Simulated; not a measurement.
# TeRb2Ho6, r2SCAN +U: a self-consistent calculation at fixed positions

Program: an electronic-structure code (development build), plane waves with its own PAW datasets. The cell is a known structure type with other elements put in, at an estimated volume. It was generated, and needn't be a real material.

## Input

Lengths are in Å, energies in eV and positions fractional. Keys for the starting density, mixing and convergence are left out.

```yaml
crystal:
  lattice:
    - [0.0, 7.17112556, 0.0]
    - [7.17112556, 0.0, 0.0]
    - [3.58556278, 3.58556278, -5.07079626]
  atoms:
    - { symbol: Te, position: [0.0, 0.0, 0.0] }
    - { symbol: Rb, position: [0.25, 0.75, 0.5] }
    - { symbol: Rb, position: [0.75, 0.25, 0.5] }
    - { symbol: Ho, position: [0.25, 0.25, 0.5], spin: 4.0 }
    - { symbol: Ho, position: [0.75, 0.75, 0.5], spin: 4.0 }
    - { symbol: Ho, position: [0.251, 0.251, 0.0], spin: 4.0 }
    - { symbol: Ho, position: [0.251, 0.749, 0.0], spin: 4.0 }
    - { symbol: Ho, position: [0.749, 0.749, 0.0], spin: 4.0 }
    - { symbol: Ho, position: [0.749, 0.251, 0.0], spin: 4.0 }
kpoints:
  mp_grid: { grid: [3, 3, 4], shift: [0.0, 0.0, 0.0] }
magnetization:
  spin_polarized: true
scf:
  occupations: { method: fermi_dirac }
  lower_state_search: full
hamiltonian:
  pseudopotentials: { kind: paw }
  xc: r2scan
  hubbard:
    projectors: all-electron-ortho-atomic
    sites: [{ species: Ho, l: f, u_eff: 4.77 }]
basis:
  ecutwfc: 500
```

## Result

- Free energy: -81533.1376 eV per cell, -9059.2375 eV per atom (its zero depends on the PAW datasets)
- Energy extrapolated to zero smearing: -81532.9751 eV per cell
- Valence electrons: 160
- k-points at the start of the run: 19 (the crystal's symmetry wasn't imposed)
- Spin: collinear
- Total spin moment of the cell: about 0.0 μB

Electrons near each atom are the smooth valence density's integral over a sphere (radii in Å: Te 1.40, Rb 1.40, Ho 1.40). The spheres may overlap, only waves up to 11 Å⁻¹ are summed, and the values aren't ionic charges. The spin moments are the program's own, from other spheres that don't overlap.

| Atom | Electrons | Spin moment, μB |
|---|---|---|
| Te 1 | 15.11 | 0.00 |
| Rb 2 | 7.57 | 0.00 |
| Rb 3 | 7.57 | 0.00 |
| Ho 4 | 18.96 | 4.18 |
| Ho 5 | 18.96 | -4.18 |
| Ho 6 | 18.95 | 4.19 |
| Ho 7 | 18.95 | 4.19 |
| Ho 8 | 18.95 | -4.19 |
| Ho 9 | 18.95 | -4.19 |

Long-wave Fourier components of the smooth valence density, as its integral over the cell times exp(-iG·r), in electrons:

| h k l | d, Å | Re | Im |
|---|---|---|---|
| 0 1 0 | 5.855 | 13.3 | 0.00 |
| 0 1 1 | 5.855 | 13.3 | 0.00 |
| 1 0 0 | 5.855 | 13.2 | 0.00 |
| 1 0 1 | 5.855 | 13.3 | 0.00 |
| 0 0 1 | 5.071 | 34.8 | 0.00 |
| 1 1 1 | 5.071 | 34.9 | 0.00 |
| 1 -1 0 | 5.071 | 34.9 | 0.00 |
| 1 1 0 | 3.586 | -8.84 | 0.00 |
| 1 1 2 | 3.586 | -8.88 | 0.00 |
| 1 -1 1 | 3.586 | -8.88 | 0.00 |
| 1 -1 -1 | 3.586 | -8.84 | 0.00 |
| 0 2 1 | 3.586 | -8.90 | 0.00 |
| 2 0 1 | 3.586 | -8.85 | 0.00 |
| 0 1 2 | 3.058 | 9.05 | 0.00 |

This state isn't known to be the ground state. An open f shell has many self-consistent states, and a run often ends in a higher one.
